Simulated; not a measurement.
# ScRh3Ga, PBE: a self-consistent calculation at fixed positions

Program: an electronic-structure code (development build), plane waves with its own PAW datasets. The cell is a known structure type with other elements put in, then strained and with its atoms displaced. It was generated, and needn't be a real material.

## Input

Lengths are in Å, energies in eV and positions fractional. Keys for the starting density, mixing and convergence are left out.

```yaml
crystal:
  lattice:
    - [4.485109, -0.023969, 0.028823]
    - [-0.023969, 4.448546, 0.018462]
    - [0.028823, 0.018462, 4.363334]
  atoms:
    - { symbol: Sc, position: [0.998008, 0.972419, 0.012076] }
    - { symbol: Rh, position: [0.989971, 0.505869, 0.517234] }
    - { symbol: Rh, position: [0.534181, 0.004689, 0.480726] }
    - { symbol: Rh, position: [0.49, 0.528112, 0.022656] }
    - { symbol: Ga, position: [0.490031, 0.500762, 0.50752] }
kpoints:
  mp_grid: { grid: [4, 4, 4], shift: [0.0, 0.5, 0.0] }
magnetization:
  spin_polarized: false
scf:
  occupations: { method: gaussian, width: 0.1456 }
  lower_state_search: "off"
hamiltonian:
  pseudopotentials: { kind: paw }
  xc: pbe
basis:
  ecutwfc: 420
```

## Result

- Free energy: -25127.1477 eV per cell, -5025.4295 eV per atom (its zero depends on the PAW datasets)
- Energy extrapolated to zero smearing: -25127.1183 eV per cell
- Valence electrons: 75
- k-points at the start of the run: 32
- Spin: not polarised

Electrons near each atom are the smooth valence density's integral over a sphere (radii in Å: Sc 1.40, Rh 1.40, Ga 1.40). The spheres may overlap, only waves up to 11 Å⁻¹ are summed, and the values aren't ionic charges.

| Atom | Electrons |
|---|---|
| Sc 1 | 9.27 |
| Rh 2 | 16.33 |
| Rh 3 | 16.34 |
| Rh 4 | 16.44 |
| Ga 5 | 13.86 |

Long-wave Fourier components of the smooth valence density, as its integral over the cell times exp(-iG·r), in electrons:

| h k l | d, Å | Re | Im |
|---|---|---|---|
| 1 0 0 | 4.485 | -16.0 | 2.36 |
| 0 1 0 | 4.448 | -16.2 | 3.99 |
| 0 0 1 | 4.363 | -16.1 | -2.22 |
| 1 -1 0 | 3.175 | 4.46 | 3.18 |
| 1 0 1 | 3.148 | 4.61 | 0.10 |
| 1 1 0 | 3.141 | 4.77 | 2.92 |
| 0 1 1 | 3.128 | 5.07 | 1.03 |
| 1 0 -1 | 3.107 | 4.29 | -6.19 |
| 0 1 -1 | 3.102 | 4.50 | 4.81 |
| 1 -1 1 | 2.571 | 24.6 | -1.22 |
| 1 1 1 | 2.568 | 24.3 | -3.73 |
| 1 -1 -1 | 2.563 | 23.4 | 1.17 |
| 1 1 -1 | 2.531 | 23.5 | -1.22 |
| 2 0 0 | 2.242 | 34.9 | -0.23 |

This state isn't known to be the ground state.
